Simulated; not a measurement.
# O8Be4Si4, PBE: a self-consistent calculation at fixed positions

Program: an electronic-structure code (development build), plane waves with its own PAW datasets. The cell is a known structure type with other elements put in, at an estimated volume. It was generated, and needn't be a real material.

## Input

Lengths are in Å, energies in eV and positions fractional. Keys for the starting density, mixing and convergence are left out.

```yaml
crystal:
  lattice:
    - [4.869651, 0.0, 0.0]
    - [0.0, 5.623043, 0.0]
    - [0.0, 0.0, 4.573187]
  atoms:
    - { symbol: O, position: [0.083, 0.125, 0.376] }
    - { symbol: O, position: [0.917, 0.875, 0.876] }
    - { symbol: O, position: [0.417, 0.625, 0.876] }
    - { symbol: O, position: [0.583, 0.375, 0.376] }
    - { symbol: Be, position: [0.083, 0.625, 0.0] }
    - { symbol: Be, position: [0.917, 0.375, 0.5] }
    - { symbol: Be, position: [0.417, 0.125, 0.5] }
    - { symbol: Be, position: [0.583, 0.875, 0.0] }
    - { symbol: O, position: [0.083, 0.625, 0.376] }
    - { symbol: O, position: [0.917, 0.375, 0.876] }
    - { symbol: O, position: [0.417, 0.125, 0.876] }
    - { symbol: O, position: [0.583, 0.875, 0.376] }
    - { symbol: Si, position: [0.083, 0.125, 0.0] }
    - { symbol: Si, position: [0.917, 0.875, 0.5] }
    - { symbol: Si, position: [0.417, 0.625, 0.5] }
    - { symbol: Si, position: [0.583, 0.375, 0.0] }
kpoints:
  mp_grid: { grid: [4, 3, 4], shift: [0.5, 0.0, 0.5] }
magnetization:
  spin_polarized: false
scf:
  occupations: { method: fermi_dirac }
  lower_state_search: "off"
hamiltonian:
  pseudopotentials: { kind: paw }
  xc: pbe
basis:
  ecutwfc: 420
```

## Result

- Free energy: -7443.9221 eV per cell, -465.2451 eV per atom (its zero depends on the PAW datasets)
- Energy extrapolated to zero smearing: -7443.8145 eV per cell
- Valence electrons: 72
- k-points at the start of the run: 8
- Spin: not polarised

Electrons near each atom are the smooth valence density's integral over a sphere (radii in Å: O 0.95, Be 1.31, Si 1.40). The spheres may overlap, only waves up to 11 Å⁻¹ are summed, and the values aren't ionic charges.

| Atom | Electrons |
|---|---|
| O 1 | 5.99 |
| O 2 | 5.99 |
| O 3 | 5.99 |
| O 4 | 5.99 |
| Be 5 | 3.64 |
| Be 6 | 3.64 |
| Be 7 | 3.64 |
| Be 8 | 3.64 |
| O 9 | 5.99 |
| O 10 | 5.99 |
| O 11 | 5.99 |
| O 12 | 5.99 |
| Si 13 | 6.19 |
| Si 14 | 6.19 |
| Si 15 | 6.19 |
| Si 16 | 6.19 |

Long-wave Fourier components of the smooth valence density, as its integral over the cell times exp(-iG·r), in electrons:

| h k l | d, Å | Re | Im |
|---|---|---|---|
| 1 1 0 | 3.681 | 1.94 | 0.00 |
| 1 -1 0 | 3.681 | 1.94 | 0.00 |
| 0 1 1 | 3.548 | -0.11 | -2.19 |
| 0 1 -1 | 3.548 | 0.11 | -2.19 |
| 1 1 1 | 2.868 | 0.10 | -0.44 |
| 1 1 -1 | 2.868 | -0.10 | -0.44 |
| 1 -1 1 | 2.868 | 0.10 | -0.44 |
| 1 -1 -1 | 2.868 | -0.10 | -0.44 |
| 0 2 0 | 2.812 | -0.03 | 0.00 |
| 1 2 0 | 2.435 | -16.2 | 0.00 |
| 1 -2 0 | 2.435 | 16.2 | 0.00 |
| 2 0 0 | 2.435 | 16.3 | 0.00 |
| 0 0 2 | 2.287 | 2.56 | 27.9 |
| 2 1 0 | 2.234 | -0.21 | 0.00 |

This state isn't known to be the ground state.
